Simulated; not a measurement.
# TbSb2ClO4, PBE: a self-consistent calculation at fixed positions

Program: an electronic-structure code (development build), plane waves with its own PAW datasets. The cell is a known structure type with other elements put in, then strained and with its atoms displaced. It was generated, and needn't be a real material.

## Input

Lengths are in Å, energies in eV and positions fractional. Keys for the starting density, mixing and convergence are left out.

```yaml
crystal:
  lattice:
    - [3.894676, 0.029443, 0.001768]
    - [0.029443, 3.731879, 0.093873]
    - [0.004078, 0.216598, 9.015529]
  atoms:
    - { symbol: Tb, position: [0.01302, 0.990785, 0.992479] }
    - { symbol: Sb, position: [0.495505, 0.505211, 0.724511] }
    - { symbol: Sb, position: [0.511971, 0.488192, 0.283575] }
    - { symbol: Cl, position: [0.996283, 0.013992, 0.499481] }
    - { symbol: O, position: [0.498842, 0.979108, 0.841658] }
    - { symbol: O, position: [0.009287, 0.485427, 0.839649] }
    - { symbol: O, position: [0.505856, 0.992174, 0.161223] }
    - { symbol: O, position: [0.006958, 0.482323, 0.160669] }
kpoints:
  mp_grid: { grid: [5, 5, 2], shift: [0.0, 0.5, 0.5] }
magnetization:
  spin_polarized: false
scf:
  occupations: { method: fermi_dirac }
  lower_state_search: "off"
hamiltonian:
  pseudopotentials: { kind: paw }
  xc: pbe
basis:
  ecutwfc: 420
```

## Result

- Free energy: -26261.8518 eV per cell, -3282.7315 eV per atom (its zero depends on the PAW datasets)
- Energy extrapolated to zero smearing: -26261.5031 eV per cell
- Valence electrons: 80
- k-points at the start of the run: 25
- Spin: not polarised

Electrons near each atom are the smooth valence density's integral over a sphere (radii in Å: Tb 1.40, Sb 1.40, Cl 1.28, O 0.95). The spheres may overlap, only waves up to 11 Å⁻¹ are summed, and the values aren't ionic charges.

| Atom | Electrons |
|---|---|
| Tb 1 | 16.92 |
| Sb 2 | 12.98 |
| Sb 3 | 12.92 |
| Cl 4 | 6.17 |
| O 5 | 5.72 |
| O 6 | 5.71 |
| O 7 | 5.67 |
| O 8 | 5.65 |

Long-wave Fourier components of the smooth valence density, as its integral over the cell times exp(-iG·r), in electrons:

| h k l | d, Å | Re | Im |
|---|---|---|---|
| 0 0 1 | 9.007 | 18.5 | 0.84 |
| 0 0 2 | 4.504 | -10.2 | 2.54 |
| 1 0 0 | 3.894 | -2.36 | -0.90 |
| 0 1 0 | 3.728 | -2.35 | -0.16 |
| 1 0 1 | 3.575 | 13.7 | -0.96 |
| 1 0 -1 | 3.574 | 11.2 | -2.01 |
| 0 1 1 | 3.506 | 11.0 | 1.59 |
| 0 1 -1 | 3.386 | 13.7 | 0.77 |
| 0 0 3 | 3.002 | -0.65 | 1.17 |
| 1 0 2 | 2.946 | 30.8 | -0.85 |
| 1 0 -2 | 2.945 | 30.8 | -1.30 |
| 0 1 2 | 2.944 | 30.8 | 1.06 |
| 0 1 -2 | 2.805 | 29.7 | 0.42 |
| 1 1 0 | 2.714 | 13.1 | -1.56 |

This state isn't known to be the ground state.
